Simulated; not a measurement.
# La2Br3, a composed functional: a self-consistent calculation at fixed positions

Program: an electronic-structure code (development build), plane waves with its own PAW datasets. The cell is a known structure type with other elements put in, at an estimated volume, with no exact symmetry. It was generated, and needn't be a real material.

## Input

Lengths are in Å, energies in eV and positions fractional. Keys for the starting density, mixing and convergence are left out.

```yaml
crystal:
  lattice:
    - [4.87034916, 0.00299838, -0.00464336]
    - [-2.43257775, 4.20597719, -0.00258639]
    - [-0.00723173, -0.00882596, 7.59255445]
  atoms:
    - { symbol: La, position: [0.337974, 0.65214, 0.250896] }
    - { symbol: La, position: [0.684533, 0.33415, 0.751175] }
    - { symbol: Br, position: [0.249029, 0.257023, 0.997444] }
    - { symbol: Br, position: [0.738492, 0.98728, 0.003128] }
    - { symbol: Br, position: [0.985507, 0.741046, 0.999814] }
kpoints:
  mp_grid: { grid: [4, 4, 3], shift: [0.0, 0.5, 0.5] }
magnetization:
  spin_polarized: false
scf:
  occupations: { method: cold, width: 0.1896 }
  lower_state_search: "off"
hamiltonian:
  pseudopotentials: { kind: paw }
  xc: { exchange: r2scan, correlation: pbe }
basis:
  ecutwfc: 500
```

## Result

- Free energy: -20895.7775 eV per cell, -4179.1555 eV per atom (its zero depends on the PAW datasets)
- Energy extrapolated to zero smearing: -20895.7674 eV per cell
- Valence electrons: 43
- k-points at the start of the run: 24
- Spin: not polarised

Electrons near each atom are the smooth valence density's integral over a sphere (radii in Å: La 1.40, Br 1.40). The spheres may overlap, only waves up to 11 Å⁻¹ are summed, and the values aren't ionic charges.

| Atom | Electrons |
|---|---|
| La 1 | 8.36 |
| La 2 | 8.36 |
| Br 3 | 7.09 |
| Br 4 | 7.21 |
| Br 5 | 7.17 |

Long-wave Fourier components of the smooth valence density, as its integral over the cell times exp(-iG·r), in electrons:

| h k l | d, Å | Re | Im |
|---|---|---|---|
| 0 0 1 | 7.593 | 18.2 | -0.01 |
| 1 0 0 | 4.218 | -1.68 | 0.79 |
| 1 -1 0 | 4.213 | -1.53 | 0.91 |
| 0 1 0 | 4.207 | -2.79 | 0.06 |
| 0 0 2 | 3.796 | 1.15 | 0.12 |
| 1 0 -1 | 3.691 | 12.6 | -0.30 |
| 1 -1 -1 | 3.685 | -5.64 | 1.16 |
| 0 1 -1 | 3.684 | -5.89 | -0.08 |
| 1 -1 1 | 3.683 | 13.0 | -0.85 |
| 1 0 1 | 3.683 | -6.06 | 1.08 |
| 0 1 1 | 3.676 | 12.1 | 0.52 |
| 1 0 -2 | 2.825 | 5.68 | -0.05 |
| 0 1 -2 | 2.822 | 5.80 | 0.51 |
| 1 -1 -2 | 2.821 | 5.79 | -0.30 |

This state isn't known to be the ground state.
